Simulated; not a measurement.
# FeNi3, PBE: a self-consistent calculation at fixed positions

Program: an electronic-structure code (development build), plane waves with its own PAW datasets. The cell is a slab in vacuum. It was generated, and needn't be a real material.

## Input

Lengths are in Å, energies in eV and positions fractional. Keys for the starting density, mixing and convergence are left out.

```yaml
crystal:
  lattice:
    - [3.640842, 0.0, 0.0]
    - [-0.04172, 3.581707, 0.0]
    - [0.0, 0.0, 14.85796]
  atoms:
    - { symbol: Fe, position: [0.978919, 0.994854, 0.058738] }
    - { symbol: Ni, position: [0.491507, 0.989017, 0.177795] }
    - { symbol: Ni, position: [0.472497, 0.495951, 0.074849] }
    - { symbol: Ni, position: [0.01005, 0.445849, 0.189782] }
kpoints:
  mp_grid: { grid: [5, 5, 1], shift: [0.5, 0.0, 0.0] }
magnetization:
  spin_polarized: false
scf:
  occupations: { method: fermi_dirac }
  lower_state_search: "off"
hamiltonian:
  pseudopotentials: { kind: paw }
  xc: pbe
basis:
  ecutwfc: 420
```

## Result

- Free energy: -21994.6898 eV per cell, -5498.6725 eV per atom (its zero depends on the PAW datasets)
- Energy extrapolated to zero smearing: -21994.4558 eV per cell
- Valence electrons: 70
- k-points at the start of the run: 13
- Spin: not polarised

Electrons near each atom are the smooth valence density's integral over a sphere (radii in Å: Fe 1.40, Ni 1.38). The spheres may overlap, only waves up to 11 Å⁻¹ are summed, and the values aren't ionic charges.

| Atom | Electrons |
|---|---|
| Fe 1 | 15.38 |
| Ni 2 | 17.59 |
| Ni 3 | 17.62 |
| Ni 4 | 17.44 |

Long-wave Fourier components of the smooth valence density, as its integral over the cell times exp(-iG·r), in electrons:

| h k l | d, Å | Re | Im |
|---|---|---|---|
| 0 0 1 | 14.858 | 44.8 | -46.2 |
| 0 0 2 | 7.429 | -1.77 | -49.1 |
| 0 0 3 | 4.953 | -21.6 | -18.3 |
| 0 0 4 | 3.715 | -6.35 | 2.46 |
| 1 0 0 | 3.641 | -2.14 | -2.61 |
| 0 1 0 | 3.582 | -1.40 | -3.87 |
| 1 0 1 | 3.536 | -4.49 | 0.23 |
| 1 0 -1 | 3.536 | -0.28 | -3.03 |
| 0 1 1 | 3.482 | -3.83 | 0.46 |
| 0 1 -1 | 3.482 | 3.43 | -3.10 |
| 1 0 2 | 3.269 | -3.15 | 5.49 |
| 1 0 -2 | 3.269 | 1.07 | -3.80 |
| 0 1 2 | 3.226 | -1.07 | 4.27 |
| 0 1 -2 | 3.226 | 3.93 | 1.51 |

This state isn't known to be the ground state.
